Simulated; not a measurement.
# Th2S2O2, r2SCAN: a self-consistent calculation at fixed positions

Program: an electronic-structure code (development build), plane waves with its own PAW datasets. The cell is strained, with displaced atoms. It was generated, and needn't be a real material.

## Input

Lengths are in Å, energies in eV and positions fractional. Keys for the starting density, mixing and convergence are left out.

```yaml
crystal:
  lattice:
    - [4.005879, 0.141391, 0.05845]
    - [0.141391, 4.214276, -0.031348]
    - [0.099634, -0.053437, 6.899577]
  atoms:
    - { symbol: Th, position: [0.262383, 0.23286, 0.19797] }
    - { symbol: Th, position: [0.736867, 0.736594, 0.819924] }
    - { symbol: S, position: [0.264161, 0.24431, 0.629741] }
    - { symbol: S, position: [0.725017, 0.75503, 0.365031] }
    - { symbol: O, position: [0.750124, 0.247117, 0.989768] }
    - { symbol: O, position: [0.244174, 0.761491, 0.987259] }
kpoints:
  mp_grid: { grid: [5, 4, 3], shift: [0.0, 0.5, 0.0] }
magnetization:
  spin_polarized: false
scf:
  occupations: { method: fermi_dirac }
  lower_state_search: "off"
hamiltonian:
  pseudopotentials: { kind: paw }
  xc: r2scan
basis:
  ecutwfc: 500
```

## Result

- Free energy: -29452.0551 eV per cell, -4908.6759 eV per atom (its zero depends on the PAW datasets)
- Energy extrapolated to zero smearing: -29452.0551 eV per cell
- Valence electrons: 48
- k-points at the start of the run: 30
- Spin: not polarised

Electrons near each atom are the smooth valence density's integral over a sphere (radii in Å: Th 1.40, S 1.32, O 0.95). The spheres may overlap, only waves up to 11 Å⁻¹ are summed, and the values aren't ionic charges.

| Atom | Electrons |
|---|---|
| Th 1 | 8.39 |
| Th 2 | 8.48 |
| S 3 | 5.36 |
| S 4 | 5.35 |
| O 5 | 5.76 |
| O 6 | 5.78 |

Long-wave Fourier components of the smooth valence density, as its integral over the cell times exp(-iG·r), in electrons:

| h k l | d, Å | Re | Im |
|---|---|---|---|
| 0 0 1 | 6.897 | 11.3 | 0.38 |
| 0 1 0 | 4.206 | 0.90 | 0.00 |
| 1 0 0 | 3.998 | -1.74 | -0.03 |
| 0 1 -1 | 3.618 | 4.75 | 1.56 |
| 0 1 1 | 3.565 | -4.04 | -0.23 |
| 1 0 1 | 3.504 | -3.69 | 0.87 |
| 0 0 2 | 3.448 | 2.11 | 2.17 |
| 1 0 -1 | 3.415 | 4.33 | 0.46 |
| 1 1 0 | 3.003 | -3.84 | -1.03 |
| 1 -1 0 | 2.803 | 2.50 | -0.85 |
| 1 1 1 | 2.764 | 9.39 | 0.60 |
| 1 1 -1 | 2.743 | 9.13 | -1.08 |
| 0 1 -2 | 2.689 | 8.85 | 0.58 |
| 1 0 2 | 2.651 | -7.41 | 0.13 |

This state isn't known to be the ground state.
